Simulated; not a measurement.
# Pd2B2Ce, PBE: a self-consistent calculation at fixed positions

Program: an electronic-structure code (development build), plane waves with its own PAW datasets. The cell is a known structure type with other elements put in, then strained and with its atoms displaced. It was generated, and needn't be a real material.

## Input

Lengths are in Å, energies in eV and positions fractional. Keys for the starting density, mixing and convergence are left out.

```yaml
crystal:
  lattice:
    - [0.009604, 3.9175, 0.014225]
    - [3.91786, 0.009604, 0.031922]
    - [1.925917, 1.946701, -4.665847]
  atoms:
    - { symbol: Pd, position: [0.745396, 0.231312, 0.491443] }
    - { symbol: Pd, position: [0.269742, 0.733733, 0.502928] }
    - { symbol: B, position: [0.390918, 0.381479, 0.256194] }
    - { symbol: B, position: [0.612684, 0.623777, 0.754698] }
    - { symbol: Ce, position: [0.001196, 0.996095, 0.011439] }
kpoints:
  mp_grid: { grid: [5, 5, 4], shift: [0.5, 0.0, 0.5] }
magnetization:
  spin_polarized: false
scf:
  occupations: { method: gaussian, width: 0.0427 }
  lower_state_search: "off"
hamiltonian:
  pseudopotentials: { kind: paw }
  xc: pbe
basis:
  ecutwfc: 420
```

## Result

- Free energy: -20834.0851 eV per cell, -4166.8170 eV per atom (its zero depends on the PAW datasets)
- Energy extrapolated to zero smearing: -20834.0816 eV per cell
- Valence electrons: 54
- k-points at the start of the run: 50
- Spin: not polarised

Electrons near each atom are the smooth valence density's integral over a sphere (radii in Å: Pd 1.40, B 1.15, Ce 1.40). The spheres may overlap, only waves up to 11 Å⁻¹ are summed, and the values aren't ionic charges.

| Atom | Electrons |
|---|---|
| Pd 1 | 17.65 |
| Pd 2 | 17.65 |
| B 3 | 2.70 |
| B 4 | 2.62 |
| Ce 5 | 9.37 |

Long-wave Fourier components of the smooth valence density, as its integral over the cell times exp(-iG·r), in electrons:

| h k l | d, Å | Re | Im |
|---|---|---|---|
| 0 0 1 | 4.688 | -21.9 | -1.09 |
| 0 1 0 | 3.636 | 3.71 | 0.22 |
| 1 0 0 | 3.624 | 1.31 | 0.08 |
| 1 0 1 | 3.605 | 6.74 | -0.47 |
| 0 1 1 | 3.594 | 2.44 | -0.31 |
| 1 1 1 | 2.777 | -15.3 | -2.10 |
| 1 -1 0 | 2.763 | -15.2 | 3.30 |
| 0 1 -1 | 2.463 | 4.75 | 0.36 |
| 1 0 -1 | 2.452 | 4.83 | 0.17 |
| 1 0 2 | 2.435 | 1.37 | -0.52 |
| 0 1 2 | 2.424 | 5.57 | -0.23 |
| 1 1 0 | 2.407 | 21.7 | 1.23 |
| 1 -1 1 | 2.387 | 20.9 | -2.88 |
| 1 -1 -1 | 2.374 | 21.0 | -3.12 |

This state isn't known to be the ground state.
